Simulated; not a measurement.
# ErBr2Tl, r2SCAN: a self-consistent calculation at fixed positions

Program: an electronic-structure code (development build), plane waves with its own PAW datasets. The cell is disordered. It was generated, and needn't be a real material.

## Input

Lengths are in Å, energies in eV and positions fractional. Keys for the starting density, mixing and convergence are left out.

```yaml
crystal:
  lattice:
    - [3.621912, 0.118495, -0.551408]
    - [0.488887, 5.826283, 0.952098]
    - [-0.202971, -0.539495, 6.656571]
  atoms:
    - { symbol: Er, position: [0.434951, 0.183456, 0.065035] }
    - { symbol: Br, position: [0.713569, 0.683693, 0.883272] }
    - { symbol: Br, position: [0.24498, 0.676187, 0.279436] }
    - { symbol: Tl, position: [0.888409, 0.351936, 0.56178] }
kpoints:
  mp_grid: { grid: [5, 3, 3], shift: [0.0, 0.5, 0.0] }
magnetization:
  spin_polarized: false
scf:
  occupations: { method: fermi_dirac }
  lower_state_search: standard
hamiltonian:
  pseudopotentials: { kind: paw }
  xc: r2scan
basis:
  ecutwfc: 500
```

## Result

- Free energy: -29143.9134 eV per cell, -7285.9784 eV per atom (its zero depends on the PAW datasets)
- Energy extrapolated to zero smearing: -29143.7048 eV per cell
- Valence electrons: 49
- k-points at the start of the run: 23
- Spin: not polarised

Electrons near each atom are the smooth valence density's integral over a sphere (radii in Å: Er 1.40, Br 1.40, Tl 1.40). The spheres may overlap, only waves up to 11 Å⁻¹ are summed, and the values aren't ionic charges.

| Atom | Electrons |
|---|---|
| Er 1 | 19.84 |
| Br 2 | 6.07 |
| Br 3 | 6.08 |
| Tl 4 | 11.16 |

Long-wave Fourier components of the smooth valence density, as its integral over the cell times exp(-iG·r), in electrons:

| h k l | d, Å | Re | Im |
|---|---|---|---|
| 0 0 1 | 6.539 | 11.0 | -5.37 |
| 0 1 0 | 5.873 | -3.47 | -15.7 |
| 0 1 1 | 4.595 | 8.51 | -9.51 |
| 0 1 -1 | 4.174 | 12.7 | -1.37 |
| 1 0 0 | 3.584 | -9.18 | -1.21 |
| 1 0 -1 | 3.431 | -9.12 | -14.4 |
| 0 0 2 | 3.269 | 13.1 | -12.0 |
| 1 1 0 | 3.214 | -10.3 | 2.36 |
| 1 1 -1 | 3.030 | -21.6 | 13.6 |
| 0 1 2 | 2.981 | -14.9 | -18.3 |
| 0 2 0 | 2.936 | -15.3 | -8.54 |
| 1 -1 0 | 2.925 | -6.47 | -12.0 |
| 1 0 1 | 2.917 | -25.6 | -0.06 |
| 1 -1 -1 | 2.899 | 13.1 | -16.9 |

This state isn't known to be the ground state.
